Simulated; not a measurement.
# H4O8S2, r2SCAN: a self-consistent calculation at fixed positions

Program: an electronic-structure code (development build), plane waves with its own PAW datasets. The cell is strained, with displaced atoms. It was generated, and needn't be a real material.

## Input

Lengths are in Å, energies in eV and positions fractional. Keys for the starting density, mixing and convergence are left out.

```yaml
crystal:
  lattice:
    - [3.894956, 2.545254, 0.114749]
    - [3.822199, -2.42774, 0.09297]
    - [-1.139297, -2.536294, -8.509258]
  atoms:
    - { symbol: H, position: [0.346484, 0.778789, 0.855374] }
    - { symbol: H, position: [0.846729, 0.50814, 0.638254] }
    - { symbol: H, position: [0.666383, 0.199878, 0.147793] }
    - { symbol: H, position: [0.161301, 0.468205, 0.358274] }
    - { symbol: O, position: [0.606506, 0.905664, 0.835471] }
    - { symbol: O, position: [0.769516, 0.211624, 0.671339] }
    - { symbol: O, position: [0.399723, 0.081245, 0.170704] }
    - { symbol: O, position: [0.224063, 0.783389, 0.325447] }
    - { symbol: S, position: [0.817841, 0.924201, 0.747784] }
    - { symbol: S, position: [0.187676, 0.070805, 0.253332] }
    - { symbol: O, position: [0.17405, 0.753573, 0.878511] }
    - { symbol: O, position: [0.873915, 0.729987, 0.623778] }
    - { symbol: O, position: [0.828615, 0.237683, 0.117744] }
    - { symbol: O, position: [0.141916, 0.288743, 0.376233] }
kpoints:
  mp_grid: { grid: [5, 5, 2], shift: [0.0, 0.0, 0.5] }
magnetization:
  spin_polarized: false
scf:
  occupations: { method: fermi_dirac }
  lower_state_search: "off"
hamiltonian:
  pseudopotentials: { kind: paw }
  xc: r2scan
basis:
  ecutwfc: 500
```

## Result

- Free energy: -6417.9042 eV per cell, -458.4217 eV per atom (its zero depends on the PAW datasets)
- Energy extrapolated to zero smearing: -6417.9042 eV per cell
- Valence electrons: 64
- k-points at the start of the run: 25
- Spin: not polarised

Electrons near each atom are the smooth valence density's integral over a sphere (radii in Å: H 0.66, O 0.95, S 1.32). The spheres may overlap, only waves up to 11 Å⁻¹ are summed, and the values aren't ionic charges.

| Atom | Electrons |
|---|---|
| H 1 | 1.15 |
| H 2 | 0.81 |
| H 3 | 1.12 |
| H 4 | 1.35 |
| O 5 | 5.97 |
| O 6 | 6.16 |
| O 7 | 6.04 |
| O 8 | 6.14 |
| S 9 | 10.66 |
| S 10 | 10.52 |
| O 11 | 6.08 |
| O 12 | 6.13 |
| O 13 | 6.03 |
| O 14 | 6.22 |

Long-wave Fourier components of the smooth valence density, as its integral over the cell times exp(-iG·r), in electrons:

| h k l | d, Å | Re | Im |
|---|---|---|---|
| 0 0 1 | 8.465 | 0.43 | -0.09 |
| 0 0 2 | 4.233 | -17.8 | 0.17 |
| 1 0 -1 | 4.186 | 12.9 | 0.08 |
| 0 1 0 | 4.068 | 14.8 | 0.55 |
| 1 0 0 | 4.008 | 7.48 | -0.25 |
| 0 1 1 | 3.926 | -7.89 | 0.26 |
| 1 1 0 | 3.812 | 0.41 | 1.25 |
| 1 1 -1 | 3.697 | 16.8 | -1.26 |
| 1 0 -2 | 3.539 | -19.4 | 0.86 |
| 0 1 -1 | 3.453 | 18.0 | 0.28 |
| 1 1 1 | 3.290 | -7.81 | -0.28 |
| 1 0 1 | 3.239 | -23.1 | 0.65 |
| 0 1 2 | 3.207 | -22.1 | -1.43 |
| 1 1 -2 | 3.080 | -0.75 | 0.76 |

This state isn't known to be the ground state.
